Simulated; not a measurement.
# Hf3NLi6, r2SCAN: a self-consistent calculation at fixed positions

Program: an electronic-structure code (development build), plane waves with its own PAW datasets. The cell is a known structure type with other elements put in, at an estimated volume. It was generated, and needn't be a real material.

## Input

Lengths are in Å, energies in eV and positions fractional. Keys for the starting density, mixing and convergence are left out.

```yaml
crystal:
  lattice:
    - [0.0, 4.200901, 4.200901]
    - [4.200901, 0.0, 4.200901]
    - [4.200901, 4.200901, 0.0]
  atoms:
    - { symbol: Hf, position: [0.0, 0.0, 0.0] }
    - { symbol: Hf, position: [0.25, 0.25, 0.25] }
    - { symbol: Hf, position: [0.75, 0.75, 0.75] }
    - { symbol: "N", position: [0.5, 0.5, 0.5] }
    - { symbol: Li, position: [0.6779, 0.3221, 0.6779] }
    - { symbol: Li, position: [0.6779, 0.3221, 0.3221] }
    - { symbol: Li, position: [0.3221, 0.6779, 0.3221] }
    - { symbol: Li, position: [0.3221, 0.6779, 0.6779] }
    - { symbol: Li, position: [0.6779, 0.6779, 0.3221] }
    - { symbol: Li, position: [0.3221, 0.3221, 0.6779] }
kpoints:
  mp_grid: { grid: [4, 4, 4], shift: [0.0, 0.0, 0.0] }
magnetization:
  spin_polarized: false
scf:
  occupations: { method: fermi_dirac, width: 0.0129 }
  lower_state_search: "off"
hamiltonian:
  pseudopotentials: { kind: paw }
  xc: r2scan
basis:
  ecutwfc: 500
```

## Result

- Free energy: -48804.4390 eV per cell, -4880.4439 eV per atom (its zero depends on the PAW datasets)
- Energy extrapolated to zero smearing: -48804.4370 eV per cell
- Valence electrons: 101
- k-points at the start of the run: 8
- Spin: not polarised

Electrons near each atom are the smooth valence density's integral over a sphere (radii in Å: Hf 1.40, N 1.02, Li 1.40). The spheres may overlap, only waves up to 11 Å⁻¹ are summed, and the values aren't ionic charges.

| Atom | Electrons |
|---|---|
| Hf 1 | 23.69 |
| Hf 2 | 23.57 |
| Hf 3 | 23.57 |
| N 4 | 5.53 |
| Li 5 | 4.80 |
| Li 6 | 4.80 |
| Li 7 | 4.80 |
| Li 8 | 4.80 |
| Li 9 | 4.80 |
| Li 10 | 4.80 |

Long-wave Fourier components of the smooth valence density, as its integral over the cell times exp(-iG·r), in electrons:

| h k l | d, Å | Re | Im |
|---|---|---|---|
| 0 0 1 | 4.851 | 10.9 | 0.00 |
| 0 1 0 | 4.851 | 10.9 | 0.00 |
| 1 0 0 | 4.851 | 10.9 | 0.00 |
| 1 1 1 | 4.851 | 10.9 | 0.00 |
| 0 1 1 | 4.201 | -9.86 | 0.00 |
| 1 0 1 | 4.201 | -9.86 | 0.00 |
| 1 1 0 | 4.201 | -9.86 | 0.00 |
| 0 1 -1 | 2.970 | 54.1 | 0.00 |
| 1 0 -1 | 2.970 | 54.1 | 0.00 |
| 1 1 2 | 2.970 | 54.1 | 0.00 |
| 1 -1 0 | 2.970 | 54.1 | 0.00 |
| 1 2 1 | 2.970 | 54.1 | 0.00 |
| 2 1 1 | 2.970 | 54.1 | 0.00 |
| 0 1 2 | 2.533 | 12.2 | 0.00 |

This state isn't known to be the ground state.
